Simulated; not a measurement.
# BiRb2CrF6, r2SCAN: a self-consistent calculation at fixed positions

Program: an electronic-structure code (development build), plane waves with its own PAW datasets. The cell is a known structure type with other elements put in, at an estimated volume. It was generated, and needn't be a real material.

## Input

Lengths are in Å, energies in eV and positions fractional. Keys for the starting density, mixing and convergence are left out.

```yaml
crystal:
  lattice:
    - [0.0, 4.504177, 4.504177]
    - [4.504177, 0.0, 4.504177]
    - [4.504177, 4.504177, 0.0]
  atoms:
    - { symbol: Bi, position: [0.0, 0.0, 0.0] }
    - { symbol: Rb, position: [0.25, 0.25, 0.25] }
    - { symbol: Rb, position: [0.75, 0.75, 0.75] }
    - { symbol: Cr, position: [0.5, 0.5, 0.5] }
    - { symbol: F, position: [0.76, 0.24, 0.24] }
    - { symbol: F, position: [0.24, 0.76, 0.24] }
    - { symbol: F, position: [0.24, 0.76, 0.76] }
    - { symbol: F, position: [0.76, 0.24, 0.76] }
    - { symbol: F, position: [0.24, 0.24, 0.76] }
    - { symbol: F, position: [0.76, 0.76, 0.24] }
kpoints:
  mp_grid: { grid: [4, 4, 4], shift: [0.0, 0.0, 0.0] }
magnetization:
  spin_polarized: false
scf:
  occupations: { method: fermi_dirac }
  lower_state_search: "off"
hamiltonian:
  pseudopotentials: { kind: paw }
  xc: r2scan
basis:
  ecutwfc: 500
```

## Result

- Free energy: -27211.3672 eV per cell, -2721.1367 eV per atom (its zero depends on the PAW datasets)
- Energy extrapolated to zero smearing: -27211.2206 eV per cell
- Valence electrons: 89
- k-points at the start of the run: 8
- Spin: not polarised

Electrons near each atom are the smooth valence density's integral over a sphere (radii in Å: Bi 1.40, Rb 1.40, Cr 1.40, F 0.96). The spheres may overlap, only waves up to 11 Å⁻¹ are summed, and the values aren't ionic charges.

| Atom | Electrons |
|---|---|
| Bi 1 | 12.87 |
| Rb 2 | 7.44 |
| Rb 3 | 7.44 |
| Cr 4 | 12.87 |
| F 5 | 6.73 |
| F 6 | 6.73 |
| F 7 | 6.73 |
| F 8 | 6.73 |
| F 9 | 6.73 |
| F 10 | 6.73 |

Long-wave Fourier components of the smooth valence density, as its integral over the cell times exp(-iG·r), in electrons:

| h k l | d, Å | Re | Im |
|---|---|---|---|
| 0 0 1 | 5.201 | 1.95 | 0.00 |
| 0 1 0 | 5.201 | 1.95 | 0.00 |
| 1 0 0 | 5.201 | 1.95 | 0.00 |
| 1 1 1 | 5.201 | 1.95 | 0.00 |
| 0 1 1 | 4.504 | 22.9 | 0.00 |
| 1 0 1 | 4.504 | 22.9 | 0.00 |
| 1 1 0 | 4.504 | 22.9 | 0.00 |
| 0 1 -1 | 3.185 | 15.9 | 0.00 |
| 1 0 -1 | 3.185 | 15.9 | 0.00 |
| 1 1 2 | 3.185 | 15.9 | 0.00 |
| 1 2 1 | 3.185 | 15.9 | 0.00 |
| 1 -1 0 | 3.185 | 15.9 | 0.00 |
| 2 1 1 | 3.185 | 15.9 | 0.00 |
| 0 1 2 | 2.716 | -2.44 | 0.00 |

This state isn't known to be the ground state.
